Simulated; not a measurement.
# Au2InSm, PBE +U with spin-orbit coupling: a self-consistent calculation at fixed positions

Program: an electronic-structure code (development build), plane waves with its own PAW datasets. The cell is strained, with displaced atoms. It was generated, and needn't be a real material.

## Input

Lengths are in Å, energies in eV and positions fractional. Keys for the starting density, mixing and convergence are left out.

```yaml
crystal:
  lattice:
    - [0.123089, 3.331581, 3.440717]
    - [3.42958, 0.080261, 3.483544]
    - [3.561318, 3.506146, -0.051477]
  atoms:
    - { symbol: Au, position: [0.229374, 0.257595, 0.271281] }
    - { symbol: Au, position: [0.759889, 0.751925, 0.735616] }
    - { symbol: In, position: [0.992528, 0.005892, 0.992997] }
    - { symbol: Sm, position: [0.509122, 0.501841, 0.481406] }
kpoints:
  mp_grid: { grid: [5, 5, 5], shift: [0.0, 0.5, 0.0] }
magnetization:
  noncollinear: true
  spin_orbit: true
scf:
  occupations: { method: fermi_dirac, width: 0.0168 }
hamiltonian:
  pseudopotentials: { kind: paw_fr }
  xc: pbe
  hubbard:
    projectors: all-electron-ortho-atomic
    sites: [{ species: Au, l: d, u_eff: 4.18 }]
basis:
  ecutwfc: 420
```

## Result

- Free energy: -40223.2605 eV per cell, -10055.8151 eV per atom (its zero depends on the PAW datasets)
- Energy extrapolated to zero smearing: -40223.2527 eV per cell
- Valence electrons: 67
- k-points at the start of the run: 63
- Spin: spinor wavefunctions, with every site's spin moment under 0.01 μB

Electrons near each atom are the smooth valence density's integral over a sphere (radii in Å: Au 1.40, In 1.40, Sm 1.40). The spheres may overlap, only waves up to 11 Å⁻¹ are summed, and the values aren't ionic charges.

| Atom | Electrons |
|---|---|
| Au 1 | 18.03 |
| Au 2 | 18.01 |
| In 3 | 11.51 |
| Sm 4 | 13.82 |

Eigenvalues of the Hubbard occupation matrices (spin and orbital together):

- Au 1 5d: 0.95 0.95 0.96 0.96 0.96 0.96 0.98 0.98 0.98 0.98
- Au 2 5d: 0.95 0.95 0.96 0.96 0.96 0.96 0.98 0.98 0.98 0.98

Long-wave Fourier components of the smooth valence density, as its integral over the cell times exp(-iG·r), in electrons:

| h k l | d, Å | Re | Im |
|---|---|---|---|
| 0 0 1 | 4.102 | -4.85 | -0.82 |
| 1 1 1 | 4.022 | -0.66 | -0.05 |
| 0 1 0 | 3.893 | -2.07 | -0.20 |
| 1 0 0 | 3.829 | 1.16 | 1.13 |
| 1 1 0 | 3.487 | -8.00 | -0.70 |
| 0 1 1 | 3.427 | -7.79 | 2.43 |
| 1 0 1 | 3.371 | -7.98 | 1.01 |
| 1 1 2 | 2.498 | 32.4 | 1.00 |
| 0 1 -1 | 2.457 | 31.9 | -1.54 |
| 1 0 -1 | 2.445 | 31.3 | -0.14 |
| 1 2 1 | 2.443 | 31.8 | -0.55 |
| 2 1 1 | 2.391 | 30.9 | 0.83 |
| 1 -1 0 | 2.318 | 29.6 | 1.31 |
| 1 1 -1 | 2.125 | 2.54 | 0.95 |

A later search on this cell and these settings reached a lower state, so the state above isn't the ground state. An open f shell has many self-consistent states, and a run often ends in a higher one.
